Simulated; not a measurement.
# Ir6Sn5B2Ge, r2SCAN: a self-consistent calculation at fixed positions

Program: an electronic-structure code (development build), plane waves with its own PAW datasets. The cell is a crystal's, with a point defect. It was generated, and needn't be a real material.

## Input

Lengths are in Å, energies in eV and positions fractional. Keys for the starting density, mixing and convergence are left out.

```yaml
crystal:
  lattice:
    - [6.87606, -0.040662, 0.175542]
    - [-3.473244, 5.766073, -0.346844]
    - [0.148961, -0.253855, 5.999345]
  atoms:
    - { symbol: Ir, position: [0.259549, 0.006104, 0.252506] }
    - { symbol: Ir, position: [0.753894, 0.747807, 0.748471] }
    - { symbol: Ir, position: [0.999825, 0.259971, 0.255709] }
    - { symbol: Ir, position: [0.247117, 0.991623, 0.734522] }
    - { symbol: Ir, position: [0.750358, 0.764291, 0.256306] }
    - { symbol: Ir, position: [0.992966, 0.247549, 0.743156] }
    - { symbol: Sn, position: [0.328444, 0.684122, 0.514834] }
    - { symbol: Sn, position: [0.665986, 0.326711, 0.497668] }
    - { symbol: Sn, position: [0.995286, 0.592983, 0.001289] }
    - { symbol: Sn, position: [0.57172, 0.985708, 0.982192] }
    - { symbol: Sn, position: [0.394064, 0.401547, 0.006155] }
    - { symbol: B, position: [0.990441, 0.992407, 0.001019] }
    - { symbol: B, position: [0.001209, 0.008417, 0.49882] }
    - { symbol: Ge, position: [0.331557, 0.335753, 0.490479] }
kpoints:
  mp_grid: { grid: [3, 3, 3], shift: [0.0, 0.0, 0.0] }
magnetization:
  spin_polarized: false
scf:
  occupations: { method: fermi_dirac }
  lower_state_search: "off"
hamiltonian:
  pseudopotentials: { kind: paw }
  xc: r2scan
basis:
  ecutwfc: 500
```

## Result

- Free energy: -106499.4771 eV per cell, -7607.1055 eV per atom (its zero depends on the PAW datasets)
- Energy extrapolated to zero smearing: -106499.3709 eV per cell
- Valence electrons: 192
- k-points at the start of the run: 14
- Spin: not polarised

Electrons near each atom are the smooth valence density's integral over a sphere (radii in Å: Ir 1.40, Sn 1.40, B 1.15, Ge 1.40). The spheres may overlap, only waves up to 11 Å⁻¹ are summed, and the values aren't ionic charges.

| Atom | Electrons |
|---|---|
| Ir 1 | 16.22 |
| Ir 2 | 16.08 |
| Ir 3 | 16.14 |
| Ir 4 | 16.16 |
| Ir 5 | 16.07 |
| Ir 6 | 16.19 |
| Sn 7 | 12.37 |
| Sn 8 | 12.34 |
| Sn 9 | 12.30 |
| Sn 10 | 12.28 |
| Sn 11 | 12.33 |
| B 12 | 2.97 |
| B 13 | 3.18 |
| Ge 14 | 13.91 |

Long-wave Fourier components of the smooth valence density, as its integral over the cell times exp(-iG·r), in electrons:

| h k l | d, Å | Re | Im |
|---|---|---|---|
| 0 0 1 | 5.976 | -4.24 | 0.84 |
| 1 -1 0 | 5.915 | 22.8 | 0.29 |
| 1 0 0 | 5.869 | 8.15 | -12.0 |
| 0 1 0 | 5.729 | 10.1 | -9.32 |
| 1 -1 1 | 4.401 | -6.92 | -1.73 |
| 0 1 -1 | 4.328 | 9.59 | 9.50 |
| 1 0 -1 | 4.192 | 8.47 | 8.87 |
| 1 0 1 | 4.183 | 6.54 | 9.67 |
| 1 -1 -1 | 4.031 | -6.88 | 2.64 |
| 0 1 1 | 3.967 | 3.33 | 11.4 |
| 2 -1 0 | 3.435 | -17.1 | 19.3 |
| 1 -2 0 | 3.351 | -17.8 | -16.8 |
| 1 1 0 | 3.326 | -20.0 | -17.5 |
| 1 -2 1 | 3.057 | -21.8 | 5.77 |

This state isn't known to be the ground state.
